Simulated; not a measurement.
# Rh2Bi2, PBE0: a self-consistent calculation at fixed positions

Program: an electronic-structure code (development build), plane waves with its own PAW datasets. The cell matches entry 9008914 of the Crystallography Open Database, at 1.006 times its volume per atom.

## Input

Lengths are in Å, energies in eV and positions fractional. Keys for the starting density, mixing and convergence are left out.

```yaml
crystal:
  lattice:
    - [4.102574, 0.0, 0.0]
    - [-2.051287, 3.552935, 0.0]
    - [0.0, 0.0, 5.67486]
  atoms:
    - { symbol: Rh, position: [0.0, 0.0, 0.0] }
    - { symbol: Rh, position: [0.0, 0.0, 0.5] }
    - { symbol: Bi, position: [0.33333, 0.66667, 0.25] }
    - { symbol: Bi, position: [0.66666, 0.33333, 0.75] }
kpoints:
  mp_grid: { grid: [3, 3, 2], shift: [0, 0, 0] }
magnetization:
  spin_polarized: false
scf:
  occupations: { method: fermi_dirac }
hamiltonian:
  pseudopotentials: { kind: paw }
  xc: pbe0
basis:
  ecutwfc: 420
```

## Result

The hybrid ran on the mesh above. Its free energy and density were then corrected to a 5×5×3 mesh, by adding the change that a PBE run showed between the two meshes.

- Free energy: -37604.2280 eV per cell, -9401.0570 eV per atom (its zero depends on the PAW datasets)
- Valence electrons: 64
- k-points at the start of the run: 6
- Spin: not polarised

Electrons near each atom are the smooth valence density's integral over a sphere (radii in Å: Rh 1.40, Bi 1.40). The spheres may overlap, only waves up to 11 Å⁻¹ are summed, and the values aren't ionic charges.

| Atom | Electrons |
|---|---|
| Rh 1 | 16.44 |
| Rh 2 | 16.44 |
| Bi 3 | 12.92 |
| Bi 4 | 12.92 |

Long-wave Fourier components of the smooth valence density, as its integral over the cell times exp(-iG·r), in electrons:

| h k l | d, Å | Re | Im |
|---|---|---|---|
| 0 1 0 | 3.553 | 15.1 | 0.00 |
| 1 0 0 | 3.553 | 15.1 | 0.00 |
| 1 -1 0 | 3.553 | 15.1 | 0.00 |
| 0 1 1 | 3.011 | 13.6 | 0.00 |
| 0 1 -1 | 3.011 | -13.6 | 0.00 |
| 1 0 1 | 3.011 | -13.6 | 0.00 |
| 1 0 -1 | 3.011 | 13.6 | 0.00 |
| 1 -1 1 | 3.011 | 13.6 | 0.00 |
| 1 -1 -1 | 3.011 | -13.6 | 0.00 |
| 0 0 2 | 2.837 | 5.75 | 0.00 |
| 0 1 2 | 2.217 | 20.8 | 0.00 |
| 0 1 -2 | 2.217 | 20.8 | 0.00 |
| 1 0 2 | 2.217 | 20.8 | 0.00 |
| 1 0 -2 | 2.217 | 20.8 | 0.00 |

This state isn't known to be the ground state.
